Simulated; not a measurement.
# CoO2H, r2SCANh: a self-consistent calculation at fixed positions

Program: an electronic-structure code (development build), plane waves with its own PAW datasets. The cell is strained, with displaced atoms. It was generated, and needn't be a real material.

## Input

Lengths are in Å, energies in eV and positions fractional. Keys for the starting density, mixing and convergence are left out.

```yaml
crystal:
  lattice:
    - [2.855215, 0.018285, 0.035126]
    - [-1.411772, 2.421783, 0.008553]
    - [-1.368324, 0.847526, 4.368439]
  atoms:
    - { symbol: Co, position: [0.016298, 0.04813, 0.972328], spin: 3.0 }
    - { symbol: O, position: [0.431141, 0.588716, 0.228429] }
    - { symbol: O, position: [0.59048, 0.379844, 0.806065] }
    - { symbol: H, position: [0.549581, 0.52356, 0.511781] }
kpoints:
  mp_grid: { grid: [4, 5, 3], shift: [0, 0, 0] }
magnetization:
  spin_polarized: true
scf:
  occupations: { method: fermi_dirac }
hamiltonian:
  pseudopotentials: { kind: paw }
  xc: r2scanh
basis:
  ecutwfc: 500
```

## Result

The hybrid ran on the mesh above. Its free energy and density were then corrected to a 7×7×4 mesh, by adding the change that an r2SCAN run showed between the two meshes.

- Free energy: -6281.9672 eV per cell, -1570.4918 eV per atom (its zero depends on the PAW datasets)
- Valence electrons: 30
- k-points at the start of the run: 31
- Spin: collinear, with every site's spin moment under 0.01 μB

Electrons near each atom are the smooth valence density's integral over a sphere (radii in Å: Co 1.39, O 0.95, H 0.66). The spheres may overlap, only waves up to 11 Å⁻¹ are summed, and the values aren't ionic charges.

| Atom | Electrons |
|---|---|
| Co 1 | 18.41 |
| O 2 | 5.77 |
| O 3 | 5.98 |
| H 4 | 0.70 |

Long-wave Fourier components of the smooth valence density, as the integral over the cell of the density times exp(-iG·r), in electrons:

| h k l | d, Å | Re | Im |
|---|---|---|---|
| 0 0 1 | 4.376 | 16.0 | 2.20 |
| 1 0 0 | 2.446 | 3.98 | -0.54 |
| 1 -1 -1 | 2.402 | 4.66 | 0.65 |
| 0 1 0 | 2.381 | 4.14 | -3.81 |
| 1 -1 0 | 2.301 | 13.7 | 1.55 |
| 0 1 1 | 2.295 | 13.8 | -1.48 |
| 1 0 -1 | 2.292 | 12.4 | -2.87 |
| 0 0 2 | 2.188 | 4.05 | 4.77 |
| 1 0 1 | 2.007 | 5.81 | 1.29 |
| 1 -1 -2 | 1.953 | 4.97 | -1.59 |
| 0 1 -1 | 1.934 | 4.07 | -5.20 |
| 0 1 2 | 1.802 | 13.5 | -0.12 |
| 1 -1 1 | 1.800 | 12.7 | 1.88 |
| 1 0 -2 | 1.773 | 12.4 | -2.94 |

This state isn't known to be the ground state. A hybrid can settle in a wrong state on a partly filled d or f shell, so these values are doubtful.
